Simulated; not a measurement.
# Ru2PrGe2, r2SCAN: a self-consistent calculation at fixed positions

Program: an electronic-structure code (development build), plane waves with its own PAW datasets. The cell is strained, with displaced atoms. It was generated, and needn't be a real material.

## Input

Lengths are in Å, energies in eV and positions fractional. Keys for the starting density, mixing and convergence are left out.

```yaml
crystal:
  lattice:
    - [0.014355, 4.246349, -0.126635]
    - [4.335196, 0.014355, 0.176087]
    - [1.967792, 2.279207, -5.283043]
  atoms:
    - { symbol: Ru, position: [0.645533, 0.225701, 0.530387] }
    - { symbol: Ru, position: [0.302523, 0.800714, 0.470797] }
    - { symbol: Pr, position: [0.982399, 0.983663, 0.001063] }
    - { symbol: Ge, position: [0.383057, 0.396203, 0.215882] }
    - { symbol: Ge, position: [0.639094, 0.635022, 0.718126] }
kpoints:
  mp_grid: { grid: [5, 5, 4], shift: [0.5, 0.5, 0.5] }
magnetization:
  spin_polarized: true
scf:
  occupations: { method: fermi_dirac, width: 0.02 }
hamiltonian:
  pseudopotentials: { kind: paw }
  xc: r2scan
basis:
  ecutwfc: 500
```

## Result

- Free energy: -27338.0897 eV per cell, -5467.6179 eV per atom (its zero depends on the PAW datasets)
- Energy extrapolated to zero smearing: -27338.0872 eV per cell
- Valence electrons: 73
- k-points at the start of the run: 50
- Spin: collinear
- Total spin moment of the cell: about 2.1 μB

Electrons near each atom are the smooth valence density's integral over a sphere (radii in Å: Ru 1.40, Pr 1.40, Ge 1.40). The spheres may overlap, only waves up to 11 Å⁻¹ are summed, and the values aren't ionic charges. The spin moments are the program's own, from other spheres that don't overlap.

| Atom | Electrons | Spin moment, μB |
|---|---|---|
| Ru 1 | 15.26 | -0.11 |
| Ru 2 | 15.28 | -0.08 |
| Pr 3 | 10.41 | 2.17 |
| Ge 4 | 13.18 | 0.00 |
| Ge 5 | 13.41 | 0.00 |

Long-wave Fourier components of the smooth valence density, as its integral over the cell times exp(-iG·r), in electrons:

| h k l | d, Å | Re | Im |
|---|---|---|---|
| 0 0 1 | 5.288 | -16.8 | 0.08 |
| 0 1 0 | 4.120 | -2.76 | 1.96 |
| 1 0 1 | 4.018 | -1.12 | -0.26 |
| 0 1 1 | 3.896 | -8.56 | -0.80 |
| 1 0 0 | 3.859 | -18.7 | 0.07 |
| 1 1 1 | 3.043 | 8.34 | 0.67 |
| 1 -1 0 | 3.013 | 6.76 | -4.01 |
| 0 1 -1 | 2.846 | 9.74 | -2.65 |
| 1 0 2 | 2.792 | 14.8 | 4.46 |
| 1 -1 1 | 2.734 | 23.1 | 4.50 |
| 1 1 0 | 2.654 | 17.5 | 1.93 |
| 0 0 2 | 2.644 | 3.76 | -7.47 |
| 1 0 -1 | 2.637 | 27.3 | -1.18 |
| 0 1 2 | 2.632 | 14.5 | 4.65 |

This state isn't known to be the ground state. An open f shell has many self-consistent states, and a run often ends in a higher one.
